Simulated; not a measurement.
# Cu2FeSnS4, PBE with spin-orbit coupling: a self-consistent calculation at fixed positions

Program: an electronic-structure code (development build), plane waves with its own PAW datasets. The cell is strained, with displaced atoms. It was generated, and needn't be a real material.

## Input

Lengths are in Å, energies in eV and positions fractional. Keys for the starting density, mixing and convergence are left out.

```yaml
crystal:
  lattice:
    - [0.083136, 5.351008, -0.032332]
    - [5.507081, 0.083136, 0.115473]
    - [2.681468, 2.748891, -5.335825]
  atoms:
    - { symbol: Cu, position: [0.748535, 0.224848, 0.533723], spin: 1, spin_axis: [0.40789, 0.41814, -0.81165] }
    - { symbol: Cu, position: [0.238277, 0.674901, 0.543204], spin: 1, spin_axis: [0.40789, 0.41814, -0.81165] }
    - { symbol: Fe, position: [0.033806, 0.045664, 0.97915], spin: 4, spin_axis: [0.40789, 0.41814, -0.81165] }
    - { symbol: Sn, position: [0.496193, 0.41068, 0.026886] }
    - { symbol: S, position: [0.640733, 0.623417, 0.27387] }
    - { symbol: S, position: [0.43976, 0.909646, 0.779427] }
    - { symbol: S, position: [0.043091, 0.099456, 0.311389] }
    - { symbol: S, position: [0.86613, 0.341404, 0.737535] }
kpoints:
  mp_grid: { grid: [4, 4, 4], shift: [0.5, 0.0, 0.0] }
magnetization:
  noncollinear: true
  spin_orbit: true
scf:
  occupations: { method: fermi_dirac, width: 0.013 }
hamiltonian:
  pseudopotentials: { kind: paw_fr }
  xc: pbe
basis:
  ecutwfc: 420
```

## Result

- Free energy: -27366.0463 eV per cell, -3420.7558 eV per atom (its zero depends on the PAW datasets)
- Energy extrapolated to zero smearing: -27366.0456 eV per cell
- Valence electrons: 92
- k-points at the start of the run: 64
- Spin: spinor wavefunctions
- Total spin moment of the cell: about (-2.3, 3.2, -0.6) μB

Electrons near each atom are the smooth valence density's integral over a sphere (radii in Å: Cu 1.40, Fe 1.40, Sn 1.40, S 1.32). The spheres may overlap, only waves up to 11 Å⁻¹ are summed, and the values aren't ionic charges. The spin moments are the program's own, under a smooth weight round each atom that overlaps its neighbours', so an atom can show some of a neighbour's spin and they needn't add up to the total.

| Atom | Electrons | Spin moment (x, y, z), μB |
|---|---|---|
| Cu 1 | 19.78 | -0.07, 0.10, -0.02 |
| Cu 2 | 18.48 | -0.05, 0.07, -0.01 |
| Fe 3 | 15.47 | -1.70, 2.40, -0.46 |
| Sn 4 | 12.33 | -0.01, 0.01, 0.00 |
| S 5 | 5.32 | -0.05, 0.07, -0.01 |
| S 6 | 5.59 | -0.08, 0.11, -0.02 |
| S 7 | 5.66 | -0.06, 0.08, -0.01 |
| S 8 | 5.88 | -0.06, 0.09, -0.02 |

Long-wave Fourier components of the smooth valence density, as the integral over the cell of the density times exp(-iG·r), in electrons:

| h k l | d, Å | Re | Im |
|---|---|---|---|
| 0 0 1 | 5.373 | -10.3 | 8.45 |
| 0 1 0 | 4.984 | 0.69 | -12.2 |
| 0 1 1 | 4.815 | 9.84 | -3.61 |
| 1 0 1 | 4.813 | 1.37 | -2.39 |
| 1 0 0 | 4.764 | 3.92 | 0.67 |
| 1 1 1 | 3.896 | -11.7 | -5.96 |
| 1 -1 0 | 3.777 | -9.64 | 6.66 |
| 1 1 0 | 3.185 | 45.4 | -1.10 |
| 1 -1 1 | 3.147 | 41.2 | -28.6 |
| 1 1 2 | 3.124 | 51.0 | 5.13 |
| 0 1 -1 | 3.062 | 7.78 | -7.22 |
| 1 -1 -1 | 3.036 | 46.8 | 5.47 |
| 1 0 2 | 2.994 | 3.69 | 1.04 |
| 1 0 -1 | 2.959 | -0.46 | -4.78 |

This state isn't known to be the ground state.
